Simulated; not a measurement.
# Ge3Pd3Fe3, PBE: a self-consistent calculation at fixed positions

Program: an electronic-structure code (development build), plane waves with its own PAW datasets. The cell is a known structure type with other elements put in, then strained and with its atoms displaced. It was generated, and needn't be a real material.

## Input

Lengths are in Å, energies in eV and positions fractional. Keys for the starting density, mixing and convergence are left out.

```yaml
crystal:
  lattice:
    - [3.321987, 5.668411, 0.051864]
    - [-3.384368, 5.704427, 0.083408]
    - [-0.016995, 0.042079, 3.618975]
  atoms:
    - { symbol: Ge, position: [0.345676, 0.260737, 0.9723] }
    - { symbol: Ge, position: [0.642147, 0.645625, 0.937266] }
    - { symbol: Ge, position: [0.004345, 0.019379, 0.510521] }
    - { symbol: Pd, position: [0.30359, 0.70692, 0.026502] }
    - { symbol: Pd, position: [0.702883, 0.024829, 0.982489] }
    - { symbol: Pd, position: [0.949373, 0.276899, 0.9329] }
    - { symbol: Fe, position: [0.57442, 0.381728, 0.554836] }
    - { symbol: Fe, position: [0.427095, 0.984832, 0.484072] }
    - { symbol: Fe, position: [0.008075, 0.568171, 0.551782] }
kpoints:
  mp_grid: { grid: [3, 3, 5], shift: [0.5, 0.0, 0.5] }
magnetization:
  spin_polarized: false
scf:
  occupations: { method: fermi_dirac }
  lower_state_search: "off"
hamiltonian:
  pseudopotentials: { kind: paw }
  xc: pbe
basis:
  ecutwfc: 420
```

## Result

- Free energy: -47240.6946 eV per cell, -5248.9661 eV per atom (its zero depends on the PAW datasets)
- Energy extrapolated to zero smearing: -47240.4212 eV per cell
- Valence electrons: 144
- k-points at the start of the run: 23
- Spin: not polarised

Electrons near each atom are the smooth valence density's integral over a sphere (radii in Å: Ge 1.40, Pd 1.40, Fe 1.40). The spheres may overlap, only waves up to 11 Å⁻¹ are summed, and the values aren't ionic charges.

| Atom | Electrons |
|---|---|
| Ge 1 | 13.61 |
| Ge 2 | 13.70 |
| Ge 3 | 13.26 |
| Pd 4 | 17.56 |
| Pd 5 | 17.69 |
| Pd 6 | 17.76 |
| Fe 7 | 15.62 |
| Fe 8 | 15.63 |
| Fe 9 | 15.26 |

Long-wave Fourier components of the smooth valence density, as its integral over the cell times exp(-iG·r), in electrons:

| h k l | d, Å | Re | Im |
|---|---|---|---|
| 0 1 0 | 5.803 | 3.26 | -9.28 |
| 1 0 0 | 5.749 | -8.70 | 3.63 |
| 1 1 0 | 5.685 | 4.33 | -4.21 |
| 0 0 1 | 3.618 | 11.6 | 18.4 |
| 1 -1 0 | 3.353 | -11.0 | 5.54 |
| 1 2 0 | 3.315 | 2.54 | 6.95 |
| 2 1 0 | 3.284 | 2.42 | -3.74 |
| 0 1 1 | 3.098 | 4.32 | -9.06 |
| 1 1 1 | 3.085 | 4.08 | -4.65 |
| 1 0 1 | 3.068 | -17.1 | 7.17 |
| 1 0 -1 | 3.057 | -0.57 | 0.26 |
| 0 1 -1 | 3.043 | -9.52 | 7.46 |
| 1 1 -1 | 3.021 | -1.33 | -1.60 |
| 0 2 0 | 2.902 | 7.05 | -11.0 |

This state isn't known to be the ground state.
